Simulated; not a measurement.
# Os2Ga4, r2SCAN: a self-consistent calculation at fixed positions

Program: an electronic-structure code (development build), plane waves with its own PAW datasets. The cell is a crystal's, with a point defect. It was generated, and needn't be a real material.

## Input

Lengths are in Å, energies in eV and positions fractional. Keys for the starting density, mixing and convergence are left out.

```yaml
crystal:
  lattice:
    - [-0.016792, 4.64684, -0.00422]
    - [0.023292, -2.327314, 4.317332]
    - [4.05234, 2.308821, 0.011926]
  atoms:
    - { symbol: Os, position: [0.999774, 0.000435, 0.98382] }
    - { symbol: Ga, position: [0.233069, 0.482196, 0.501569] }
    - { symbol: Os, position: [0.661081, 0.023082, 0.668044] }
    - { symbol: Ga, position: [0.335975, 0.992412, 0.344693] }
    - { symbol: Ga, position: [0.549217, 0.457438, 0.837191] }
    - { symbol: Ga, position: [0.90875, 0.47123, 0.174078] }
kpoints:
  mp_grid: { grid: [5, 4, 5], shift: [0.0, 0.0, 0.0] }
magnetization:
  spin_polarized: true
scf:
  occupations: { method: tetrahedron }
hamiltonian:
  pseudopotentials: { kind: paw }
  xc: r2scan
basis:
  ecutwfc: 500
```

## Result

- Free energy: -37953.5259 eV per cell, -6325.5877 eV per atom (its zero depends on the PAW datasets)
- Valence electrons: 84
- k-points at the start of the run: 51
- Spin: collinear, with every site's spin moment under 0.01 μB

Electrons near each atom are the smooth valence density's integral over a sphere (radii in Å: Os 1.40, Ga 1.40). The spheres may overlap, only waves up to 11 Å⁻¹ are summed, and the values aren't ionic charges.

| Atom | Electrons |
|---|---|
| Os 1 | 15.21 |
| Ga 2 | 12.58 |
| Os 3 | 15.21 |
| Ga 4 | 12.59 |
| Ga 5 | 12.84 |
| Ga 6 | 12.55 |

Long-wave Fourier components of the smooth valence density, as its integral over the cell times exp(-iG·r), in electrons:

| h k l | d, Å | Re | Im |
|---|---|---|---|
| 0 1 0 | 4.315 | 3.23 | -7.25 |
| 0 0 1 | 4.061 | -0.19 | 2.46 |
| 1 -1 0 | 3.670 | -2.53 | 0.75 |
| 1 0 0 | 3.656 | -0.10 | -0.82 |
| 1 0 1 | 3.647 | 1.56 | -0.96 |
| 1 -1 1 | 3.642 | 4.54 | 0.98 |
| 0 1 1 | 2.967 | 2.04 | 1.00 |
| 0 1 -1 | 2.947 | -2.27 | -2.20 |
| 1 -2 0 | 2.350 | -1.48 | -2.13 |
| 1 1 1 | 2.342 | -2.43 | 3.71 |
| 1 1 0 | 2.339 | 0.70 | 1.10 |
| 1 -2 1 | 2.337 | 0.94 | 1.97 |
| 2 -1 1 | 2.323 | -2.31 | 0.14 |
| 1 -1 -1 | 2.268 | 19.4 | -22.2 |

This state isn't known to be the ground state.
